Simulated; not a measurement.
# Zr, PBE: a self-consistent calculation at fixed positions

Program: an electronic-structure code (development build), plane waves with its own PAW datasets. The system is an isolated atom, molecule or cluster in a periodic box.

## Input

Lengths are in Å, energies in eV and positions fractional. Keys for the starting density, mixing and convergence are left out.

```yaml
crystal:
  lattice:
    - [7.973288, 0.0, 0.0]
    - [0.0, 7.369156, 0.0]
    - [0.0, 0.0, 7.848697]
  atoms:
    - { symbol: Zr, position: [0.5, 0.5, 0.5], spin: 2.0 }
kpoints:
  mp_grid: { grid: [1, 1, 1], shift: [0.0, 0.0, 0.0] }
magnetization:
  spin_polarized: true
scf:
  occupations: { method: fermi_dirac }
hamiltonian:
  pseudopotentials: { kind: paw }
  xc: pbe
basis:
  ecutwfc: 420
```

## Result

- Free energy: -4177.8807 eV per cell, -4177.8807 eV per atom (its zero depends on the PAW datasets)
- Energy extrapolated to zero smearing: -4177.7823 eV per cell
- Valence electrons: 12
- k-points at the start of the run: 1 (the crystal's symmetry wasn't imposed)
- Spin: collinear
- Total spin moment of the cell: about 3.2 μB

Electrons near each atom are the smooth valence density's integral over a sphere (radii in Å: Zr 1.40). The spheres may overlap, only waves up to 11 Å⁻¹ are summed, and the values aren't ionic charges. The spin moments are the program's own, from other spheres that don't overlap.

| Atom | Electrons | Spin moment, μB |
|---|---|---|
| Zr 1 | 9.86 | 3.12 |

Long-wave Fourier components of the smooth valence density, as its integral over the cell times exp(-iG·r), in electrons:

| h k l | d, Å | Re | Im |
|---|---|---|---|
| 1 0 0 | 7.973 | -10.5 | 0.00 |
| 0 0 1 | 7.849 | -10.5 | 0.00 |
| 0 1 0 | 7.369 | -10.3 | 0.00 |
| 1 0 1 | 5.593 | 9.32 | 0.00 |
| 1 0 -1 | 5.593 | 9.33 | 0.00 |
| 1 1 0 | 5.412 | 9.18 | 0.00 |
| 1 -1 0 | 5.412 | 9.16 | 0.00 |
| 0 1 1 | 5.372 | 9.15 | 0.00 |
| 0 1 -1 | 5.372 | 9.13 | 0.00 |
| 1 1 1 | 4.455 | -8.24 | 0.00 |
| 1 1 -1 | 4.455 | -8.25 | 0.00 |
| 1 -1 1 | 4.455 | -8.30 | 0.00 |
| 1 -1 -1 | 4.455 | -8.25 | 0.00 |
| 2 0 0 | 3.987 | 7.77 | 0.00 |

This state isn't known to be the ground state.
